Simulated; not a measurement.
# EuAs2Mn2, BLYP: a self-consistent calculation at fixed positions

Program: an electronic-structure code (development build), plane waves with its own PAW datasets. The cell is a known structure type with other elements put in, then strained and with its atoms displaced. It was generated, and needn't be a real material.

## Input

Lengths are in Å, energies in eV and positions fractional. Keys for the starting density, mixing and convergence are left out.

```yaml
crystal:
  lattice:
    - [2.091804, 3.598956, 0.001669]
    - [-2.084349, 3.594652, 0.034189]
    - [-0.055213, 0.03515, 7.036678]
  atoms:
    - { symbol: Eu, position: [0.012727, 0.001047, 0.004907] }
    - { symbol: As, position: [0.303759, 0.338499, 0.275235] }
    - { symbol: As, position: [0.615816, 0.702221, 0.76001] }
    - { symbol: Mn, position: [0.333439, 0.300786, 0.594371] }
    - { symbol: Mn, position: [0.567138, 0.689791, 0.395699] }
kpoints:
  mp_grid: { grid: [5, 5, 3], shift: [0.0, 0.5, 0.0] }
magnetization:
  spin_polarized: false
scf:
  occupations: { method: fermi_dirac, width: 0.1293 }
  lower_state_search: "off"
hamiltonian:
  pseudopotentials: { kind: paw }
  xc: blyp
basis:
  ecutwfc: 420
```

## Result

- Free energy: -26328.1364 eV per cell, -5265.6273 eV per atom (its zero depends on the PAW datasets)
- Energy extrapolated to zero smearing: -26327.5627 eV per cell
- Valence electrons: 77
- k-points at the start of the run: 38
- Spin: not polarised

Electrons near each atom are the smooth valence density's integral over a sphere (radii in Å: Eu 1.40, As 1.40, Mn 1.40). The spheres may overlap, only waves up to 11 Å⁻¹ are summed, and the values aren't ionic charges.

| Atom | Electrons |
|---|---|
| Eu 1 | 14.78 |
| As 2 | 14.42 |
| As 3 | 14.24 |
| Mn 4 | 14.50 |
| Mn 5 | 14.45 |

Long-wave Fourier components of the smooth valence density, as its integral over the cell times exp(-iG·r), in electrons:

| h k l | d, Å | Re | Im |
|---|---|---|---|
| 0 0 1 | 7.036 | -8.95 | -1.01 |
| 1 0 0 | 3.615 | -17.4 | -9.32 |
| 0 1 0 | 3.608 | -5.97 | 0.91 |
| 1 1 0 | 3.597 | -8.75 | -5.38 |
| 0 0 2 | 3.518 | -3.43 | 4.64 |
| 0 1 1 | 3.235 | 9.87 | 5.23 |
| 1 0 -1 | 3.227 | 31.6 | 7.20 |
| 1 1 1 | 3.216 | 23.8 | -2.86 |
| 1 0 1 | 3.204 | 13.6 | 3.74 |
| 1 1 -1 | 3.190 | 10.7 | 0.93 |
| 0 1 -1 | 3.187 | 23.7 | -0.07 |
| 0 1 2 | 2.542 | -1.92 | -5.37 |
| 1 0 -2 | 2.532 | 22.8 | 5.60 |
| 1 1 2 | 2.528 | 28.7 | 3.61 |

This state isn't known to be the ground state.
